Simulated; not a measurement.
# CrI3, a composed functional: a self-consistent calculation at fixed positions

Program: an electronic-structure code (development build), plane waves with its own PAW datasets. The system is an isolated atom, molecule or cluster in a periodic box.

## Input

Lengths are in Å, energies in eV and positions fractional. Keys for the starting density, mixing and convergence are left out.

```yaml
crystal:
  lattice:
    - [16.098194, 0.0, 0.0]
    - [0.0, 15.314408, 0.0]
    - [0.0, 0.0, 14.076922]
  atoms:
    - { symbol: Cr, position: [0.48225569, 0.512411374, 0.475071944] }
    - { symbol: I, position: [0.444841448, 0.369654325, 0.597849774] }
    - { symbol: I, position: [0.351656667, 0.630345675, 0.406040331] }
    - { symbol: I, position: [0.648343333, 0.535640492, 0.402150226] }
kpoints:
  mp_grid: { grid: [1, 1, 1], shift: [0.0, 0.0, 0.0] }
magnetization:
  spin_polarized: false
scf:
  occupations: { method: gaussian, width: 0.0161 }
  lower_state_search: "off"
hamiltonian:
  pseudopotentials: { kind: paw }
  xc: { exchange: r2scan, correlation: pbesol }
basis:
  ecutwfc: 500
```

## Result

- Free energy: -25995.9769 eV per cell, -6498.9942 eV per atom (its zero depends on the PAW datasets)
- Energy extrapolated to zero smearing: -25995.9723 eV per cell
- Valence electrons: 65
- k-points at the start of the run: 1
- Spin: not polarised

Electrons near each atom are the smooth valence density's integral over a sphere (radii in Å: Cr 1.40, I 1.40). The spheres may overlap, only waves up to 11 Å⁻¹ are summed, and the values aren't ionic charges.

| Atom | Electrons |
|---|---|
| Cr 1 | 12.49 |
| I 2 | 15.00 |
| I 3 | 14.99 |
| I 4 | 15.00 |

Long-wave Fourier components of the smooth valence density, as its integral over the cell times exp(-iG·r), in electrons:

| h k l | d, Å | Re | Im |
|---|---|---|---|
| 1 0 0 | 16.098 | -49.1 | -7.16 |
| 0 1 0 | 15.314 | -52.5 | 4.76 |
| 0 0 1 | 14.077 | -54.2 | -11.4 |
| 1 1 0 | 11.096 | 42.5 | 2.33 |
| 1 -1 0 | 11.096 | 37.0 | 0.55 |
| 1 0 1 | 10.597 | 44.6 | 10.4 |
| 1 0 -1 | 10.597 | 38.2 | 1.85 |
| 0 1 1 | 10.364 | 59.7 | 6.84 |
| 0 1 -1 | 10.364 | 28.5 | -15.0 |
| 1 1 1 | 8.714 | -51.9 | -12.8 |
| 1 1 -1 | 8.714 | -20.5 | 8.91 |
| 1 -1 1 | 8.714 | -24.2 | -0.31 |
| 1 -1 -1 | 8.714 | -38.9 | -1.80 |
| 2 0 0 | 8.049 | 15.4 | 12.8 |

This state isn't known to be the ground state.
